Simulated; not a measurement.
# CuGa, PBE: a self-consistent calculation at fixed positions

Program: an electronic-structure code (development build), plane waves with its own PAW datasets. The system is an isolated atom, molecule or cluster in a periodic box.

## Input

Lengths are in Å, energies in eV and positions fractional. Keys for the starting density, mixing and convergence are left out.

```yaml
crystal:
  lattice:
    - [10.736051, 0.0, 0.0]
    - [0.0, 12.054437, 0.0]
    - [0.0, 0.0, 11.959262]
  atoms:
    - { symbol: Cu, position: [0.586506, 0.404236, 0.187854] }
    - { symbol: Ga, position: [0.75092, 0.538139, 0.370974] }
kpoints:
  mp_grid: { grid: [1, 1, 1], shift: [0.0, 0.0, 0.0] }
magnetization:
  spin_polarized: false
scf:
  occupations: { method: fermi_dirac }
  lower_state_search: "off"
hamiltonian:
  pseudopotentials: { kind: paw }
  xc: pbe
basis:
  ecutwfc: 420
```

## Result

- Free energy: -10403.6982 eV per cell, -5201.8491 eV per atom (its zero depends on the PAW datasets)
- Energy extrapolated to zero smearing: -10403.6886 eV per cell
- Valence electrons: 32
- k-points at the start of the run: 1
- Spin: not polarised

Electrons near each atom are the smooth valence density's integral over a sphere (radii in Å: Cu 1.40, Ga 1.40). The spheres may overlap, only waves up to 11 Å⁻¹ are summed, and the values aren't ionic charges.

| Atom | Electrons |
|---|---|
| Cu 1 | 17.99 |
| Ga 2 | 11.43 |

Long-wave Fourier components of the smooth valence density, as its integral over the cell times exp(-iG·r), in electrons:

| h k l | d, Å | Re | Im |
|---|---|---|---|
| 0 1 0 | 12.054 | -27.6 | -7.71 |
| 0 0 1 | 11.959 | -1.37 | -26.4 |
| 1 0 0 | 10.736 | -16.0 | 22.0 |
| 0 1 1 | 8.490 | -5.34 | 16.6 |
| 0 1 -1 | 8.490 | 9.88 | -28.5 |
| 1 1 0 | 8.017 | 15.4 | -10.6 |
| 1 -1 0 | 8.017 | 10.3 | -28.4 |
| 1 0 1 | 7.989 | 11.5 | 9.92 |
| 1 0 -1 | 7.989 | -23.5 | -19.1 |
| 1 1 1 | 6.659 | 1.53 | -6.60 |
| 1 1 -1 | 6.659 | 16.1 | 22.7 |
| 1 -1 1 | 6.659 | -22.4 | -7.19 |
| 1 -1 -1 | 6.659 | 24.3 | 10.5 |
| 0 2 0 | 6.027 | 16.6 | 11.2 |

This state isn't known to be the ground state.
